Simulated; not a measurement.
# NaRhRb2F6, PBE: a self-consistent calculation at fixed positions

Program: an electronic-structure code (development build), plane waves with its own PAW datasets. The cell is strained, with displaced atoms. It was generated, and needn't be a real material.

## Input

Lengths are in Å, energies in eV and positions fractional. Keys for the starting density, mixing and convergence are left out.

```yaml
crystal:
  lattice:
    - [0.001442, 4.361359, 4.040393]
    - [4.20402, 0.044129, 3.997706]
    - [4.322857, 4.437509, -0.074708]
  atoms:
    - { symbol: Na, position: [0.512897, 0.49516, 0.490582] }
    - { symbol: Rh, position: [0.999524, 0.999845, 0.964172] }
    - { symbol: Rb, position: [0.223422, 0.247208, 0.237553] }
    - { symbol: Rb, position: [0.730256, 0.767013, 0.740174] }
    - { symbol: F, position: [0.727312, 0.264221, 0.212221] }
    - { symbol: F, position: [0.274469, 0.787684, 0.219435] }
    - { symbol: F, position: [0.2434, 0.759874, 0.765046] }
    - { symbol: F, position: [0.731289, 0.225711, 0.79489] }
    - { symbol: F, position: [0.243528, 0.190357, 0.765544] }
    - { symbol: F, position: [0.78138, 0.75296, 0.258155] }
kpoints:
  mp_grid: { grid: [4, 4, 4], shift: [0.5, 0.0, 0.5] }
magnetization:
  spin_polarized: false
scf:
  occupations: { method: fermi_dirac }
  lower_state_search: "off"
hamiltonian:
  pseudopotentials: { kind: paw }
  xc: pbe
basis:
  ecutwfc: 420
```

## Result

- Free energy: -19279.4256 eV per cell, -1927.9426 eV per atom (its zero depends on the PAW datasets)
- Energy extrapolated to zero smearing: -19279.4226 eV per cell
- Valence electrons: 86
- k-points at the start of the run: 32
- Spin: not polarised

Electrons near each atom are the smooth valence density's integral over a sphere (radii in Å: Na 1.40, Rh 1.40, Rb 1.40, F 0.96). The spheres may overlap, only waves up to 11 Å⁻¹ are summed, and the values aren't ionic charges.

| Atom | Electrons |
|---|---|
| Na 1 | 8.51 |
| Rh 2 | 17.02 |
| Rb 3 | 7.49 |
| Rb 4 | 7.49 |
| F 5 | 6.68 |
| F 6 | 6.67 |
| F 7 | 6.75 |
| F 8 | 6.72 |
| F 9 | 6.83 |
| F 10 | 6.75 |

Long-wave Fourier components of the smooth valence density, as its integral over the cell times exp(-iG·r), in electrons:

| h k l | d, Å | Re | Im |
|---|---|---|---|
| 0 0 1 | 4.983 | 11.4 | 2.44 |
| 1 0 0 | 4.870 | 5.45 | 0.59 |
| 1 1 1 | 4.862 | 9.64 | 3.21 |
| 0 1 0 | 4.801 | 11.6 | 0.16 |
| 1 0 1 | 4.376 | 20.7 | 1.19 |
| 0 1 1 | 4.260 | 20.8 | 3.54 |
| 1 1 0 | 4.055 | 21.2 | -3.15 |
| 1 1 2 | 3.096 | 14.3 | 6.74 |
| 1 -1 0 | 3.011 | 14.2 | -4.02 |
| 0 1 -1 | 2.985 | 15.4 | -7.80 |
| 1 0 -1 | 2.979 | 13.5 | -2.54 |
| 2 1 1 | 2.964 | 14.4 | 8.25 |
| 1 2 1 | 2.897 | 14.6 | -0.01 |
| 1 0 2 | 2.646 | 1.48 | 5.25 |

This state isn't known to be the ground state.
